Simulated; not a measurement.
# Si2O8Co4, PBE +U: a self-consistent calculation at fixed positions

Program: an electronic-structure code (development build), plane waves with its own PAW datasets. The cell is a known structure type with other elements put in, at an estimated volume. It was generated, and needn't be a real material.

## Input

Lengths are in Å, energies in eV and positions fractional. Keys for the starting density, mixing and convergence are left out.

```yaml
crystal:
  lattice:
    - [0.0, 4.07145656, 4.07145656]
    - [4.07145656, 0.0, 4.07145656]
    - [4.07145656, 4.07145656, 0.0]
  atoms:
    - { symbol: Si, position: [0.125, 0.125, 0.125] }
    - { symbol: Si, position: [0.875, 0.875, 0.875] }
    - { symbol: O, position: [0.2409, 0.2409, 0.2409] }
    - { symbol: O, position: [0.2227, 0.7591, 0.7591] }
    - { symbol: O, position: [0.2409, 0.2409, 0.7773] }
    - { symbol: O, position: [0.7591, 0.2227, 0.7591] }
    - { symbol: O, position: [0.7773, 0.2409, 0.2409] }
    - { symbol: O, position: [0.7591, 0.7591, 0.7591] }
    - { symbol: O, position: [0.2409, 0.7773, 0.2409] }
    - { symbol: O, position: [0.7591, 0.7591, 0.2227] }
    - { symbol: Co, position: [0.5, 0.5, 0.5] }
    - { symbol: Co, position: [0.0, 0.5, 0.5] }
    - { symbol: Co, position: [0.5, 0.5, 0.0] }
    - { symbol: Co, position: [0.5, 0.0, 0.5] }
kpoints:
  mp_grid: { grid: [4, 4, 4], shift: [0.0, 0.0, 0.0] }
magnetization:
  spin_polarized: true
scf:
  occupations: { method: fermi_dirac, width: 0.0871 }
hamiltonian:
  pseudopotentials: { kind: paw }
  xc: pbe
  hubbard:
    projectors: all-electron-ortho-atomic
    sites: [{ species: Co, l: d, u_eff: 1.78 }]
basis:
  ecutwfc: 420
```

## Result

- Free energy: -26314.8542 eV per cell, -1879.6324 eV per atom (its zero depends on the PAW datasets)
- Energy extrapolated to zero smearing: -26314.8538 eV per cell
- Valence electrons: 124
- k-points at the start of the run: 36 (the crystal's symmetry wasn't imposed)
- Spin: collinear
- Total spin moment of the cell: about 12.0 μB

Electrons near each atom are the smooth valence density's integral over a sphere (radii in Å: Si 1.40, O 0.95, Co 1.39). The spheres may overlap, only waves up to 11 Å⁻¹ are summed, and the values aren't ionic charges. The spin moments are the program's own, from other spheres that don't overlap.

| Atom | Electrons | Spin moment, μB |
|---|---|---|
| Si 1 | 7.14 | 0.01 |
| Si 2 | 7.14 | 0.01 |
| O 3 | 5.87 | 0.13 |
| O 4 | 5.87 | 0.12 |
| O 5 | 5.87 | 0.12 |
| O 6 | 5.87 | 0.13 |
| O 7 | 5.87 | 0.12 |
| O 8 | 5.87 | 0.13 |
| O 9 | 5.87 | 0.13 |
| O 10 | 5.87 | 0.12 |
| Co 11 | 16.44 | 2.56 |
| Co 12 | 16.44 | 2.55 |
| Co 13 | 16.44 | 2.54 |
| Co 14 | 16.44 | 2.56 |

Long-wave Fourier components of the smooth valence density, as its integral over the cell times exp(-iG·r), in electrons:

| h k l | d, Å | Re | Im |
|---|---|---|---|
| 0 0 1 | 4.701 | -22.6 | 0.00 |
| 0 1 0 | 4.701 | -22.5 | 0.00 |
| 1 0 0 | 4.701 | -22.5 | 0.00 |
| 1 1 1 | 4.701 | 22.5 | 0.00 |
| 1 2 1 | 2.879 | -2.03 | 0.00 |
| 2 1 1 | 2.879 | -2.07 | 0.00 |
| 0 1 -1 | 2.879 | 2.07 | 0.00 |
| 1 0 -1 | 2.879 | 2.00 | 0.00 |
| 1 1 2 | 2.879 | -2.07 | 0.00 |
| 1 -1 0 | 2.879 | 2.07 | 0.00 |
| 0 1 2 | 2.455 | -23.9 | 0.00 |
| 0 2 1 | 2.455 | -23.7 | 0.00 |
| 1 0 2 | 2.455 | -23.9 | 0.00 |
| 1 1 -1 | 2.455 | 23.9 | 0.00 |

This state isn't known to be the ground state.
